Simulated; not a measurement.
# Ba2CaMoO6, a composed functional: a self-consistent calculation at fixed positions

Program: an electronic-structure code (development build), plane waves with its own PAW datasets. The cell is strained, with displaced atoms. It was generated, and needn't be a real material.

## Input

Lengths are in Å, energies in eV and positions fractional. Keys for the starting density, mixing and convergence are left out.

```yaml
crystal:
  lattice:
    - [-0.019348, 4.169735, 4.107053]
    - [4.136825, 0.018774, 4.068931]
    - [4.234278, 4.229066, -0.078679]
  atoms:
    - { symbol: Ba, position: [0.242897, 0.238363, 0.26781] }
    - { symbol: Ba, position: [0.738909, 0.739116, 0.767005] }
    - { symbol: Ca, position: [0.008475, 0.988922, 0.990924] }
    - { symbol: Mo, position: [0.49922, 0.507927, 0.503858] }
    - { symbol: O, position: [0.744253, 0.259113, 0.264128] }
    - { symbol: O, position: [0.270892, 0.726714, 0.274329] }
    - { symbol: O, position: [0.283152, 0.707315, 0.728463] }
    - { symbol: O, position: [0.736627, 0.269018, 0.735817] }
    - { symbol: O, position: [0.263374, 0.275978, 0.725107] }
    - { symbol: O, position: [0.734248, 0.734406, 0.265261] }
kpoints:
  mp_grid: { grid: [4, 4, 4], shift: [0.0, 0.5, 0.0] }
magnetization:
  spin_polarized: false
scf:
  occupations: { method: fermi_dirac }
  lower_state_search: "off"
hamiltonian:
  pseudopotentials: { kind: paw }
  xc: { exchange: { b88: 0.78, rpw86: 0.22 }, correlation: lyp }
basis:
  ecutwfc: 420
```

## Result

- Free energy: -22186.0892 eV per cell, -2218.6089 eV per atom (its zero depends on the PAW datasets)
- Energy extrapolated to zero smearing: -22186.0892 eV per cell
- Valence electrons: 80
- k-points at the start of the run: 32
- Spin: not polarised

Electrons near each atom are the smooth valence density's integral over a sphere (radii in Å: Ba 1.40, Ca 1.40, Mo 1.40, O 0.95). The spheres may overlap, only waves up to 11 Å⁻¹ are summed, and the values aren't ionic charges.

| Atom | Electrons |
|---|---|
| Ba 1 | 7.37 |
| Ba 2 | 7.37 |
| Ca 3 | 8.91 |
| Mo 4 | 13.82 |
| O 5 | 5.68 |
| O 6 | 5.73 |
| O 7 | 5.82 |
| O 8 | 5.73 |
| O 9 | 5.73 |
| O 10 | 5.75 |

Long-wave Fourier components of the smooth valence density, as its integral over the cell times exp(-iG·r), in electrons:

| h k l | d, Å | Re | Im |
|---|---|---|---|
| 0 0 1 | 4.906 | -6.88 | 0.59 |
| 1 0 0 | 4.815 | -6.52 | -0.23 |
| 1 1 1 | 4.784 | -6.42 | 1.14 |
| 0 1 0 | 4.756 | -7.42 | 0.75 |
| 0 1 1 | 4.193 | 16.9 | -0.93 |
| 1 0 1 | 4.189 | 16.8 | 0.72 |
| 1 1 0 | 4.126 | 16.8 | -1.35 |
| 1 1 2 | 2.991 | 11.3 | -0.17 |
| 1 0 -1 | 2.983 | 11.2 | 1.97 |
| 0 1 -1 | 2.954 | 11.0 | 1.97 |
| 1 -1 0 | 2.937 | 11.2 | 1.96 |
| 2 1 1 | 2.926 | 10.7 | 0.21 |
| 1 2 1 | 2.901 | 10.9 | -0.77 |
| 0 1 2 | 2.560 | -0.20 | 2.04 |

This state isn't known to be the ground state.
